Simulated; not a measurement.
# Ru2F4, PBEsol with spin-orbit coupling: a self-consistent calculation at fixed positions

Program: an electronic-structure code (development build), plane waves with its own PAW datasets. The cell is a known structure type with other elements put in, at an estimated volume. It was generated, and needn't be a real material.

## Input

Lengths are in Å, energies in eV and positions fractional. Keys for the starting density, mixing and convergence are left out.

```yaml
crystal:
  lattice:
    - [4.576473, 0.0, 0.0]
    - [0.0, 4.576473, 0.0]
    - [0.0, 0.0, 3.019978]
  atoms:
    - { symbol: Ru, position: [0.0, 0.0, 0.0], spin: 2, spin_axis: [0.0, 0.0, 1.0] }
    - { symbol: Ru, position: [0.5, 0.5, 0.5], spin: 2, spin_axis: [0.0, 0.0, 1.0] }
    - { symbol: F, position: [0.303, 0.303, 0.0] }
    - { symbol: F, position: [0.197, 0.803, 0.5] }
    - { symbol: F, position: [0.697, 0.697, 0.0] }
    - { symbol: F, position: [0.803, 0.197, 0.5] }
kpoints:
  mp_grid: { grid: [4, 4, 6], shift: [0.0, 0.0, 0.5] }
magnetization:
  noncollinear: true
  spin_orbit: true
scf:
  occupations: { method: fermi_dirac, width: 0.0185 }
hamiltonian:
  pseudopotentials: { kind: paw_fr }
  xc: pbesol
total_charge: -1
basis:
  ecutwfc: 420
```

## Result

- Free energy: -14815.5736 eV per cell, -2469.2623 eV per atom (its zero depends on the PAW datasets)
- Energy extrapolated to zero smearing: -14815.5716 eV per cell
- Valence electrons: 61
- k-points at the start of the run: 18
- Spin: spinor wavefunctions
- Total spin moment of the cell: about (0.0, 0.0, 0.8) μB

Electrons near each atom are the smooth valence density's integral over a sphere (radii in Å: Ru 1.40, F 0.96). The spheres may overlap, only waves up to 11 Å⁻¹ are summed, and the values aren't ionic charges. The spin moments are the program's own, under a smooth weight round each atom that overlaps its neighbours', so an atom can show some of a neighbour's spin and they needn't add up to the total.

| Atom | Electrons | Spin moment (x, y, z), μB |
|---|---|---|
| Ru 1 | 16.18 | 0.00, 0.00, 0.32 |
| Ru 2 | 16.18 | 0.00, 0.00, 0.32 |
| F 3 | 6.89 | 0.00, 0.00, 0.09 |
| F 4 | 6.89 | 0.00, 0.00, 0.09 |
| F 5 | 6.89 | 0.00, 0.00, 0.09 |
| F 6 | 6.89 | 0.00, 0.00, 0.09 |

Long-wave Fourier components of the smooth valence density, as its integral over the cell times exp(-iG·r), in electrons:

| h k l | d, Å | Re | Im |
|---|---|---|---|
| 1 1 0 | 3.236 | 23.1 | 0.00 |
| 1 -1 0 | 3.236 | 23.1 | 0.00 |
| 0 1 1 | 2.521 | 10.1 | 0.00 |
| 0 1 -1 | 2.521 | 10.1 | 0.00 |
| 1 0 1 | 2.521 | 10.1 | 0.00 |
| 1 0 -1 | 2.521 | 10.1 | 0.00 |
| 0 2 0 | 2.288 | 0.36 | 0.00 |
| 2 0 0 | 2.288 | 0.36 | 0.00 |
| 1 1 1 | 2.208 | -15.5 | 0.00 |
| 1 1 -1 | 2.208 | -15.5 | 0.00 |
| 1 -1 1 | 2.208 | 15.5 | 0.00 |
| 1 -1 -1 | 2.208 | 15.5 | 0.00 |
| 1 2 0 | 2.047 | 9.46 | 0.00 |
| 1 -2 0 | 2.047 | -9.46 | 0.00 |

This state isn't known to be the ground state.
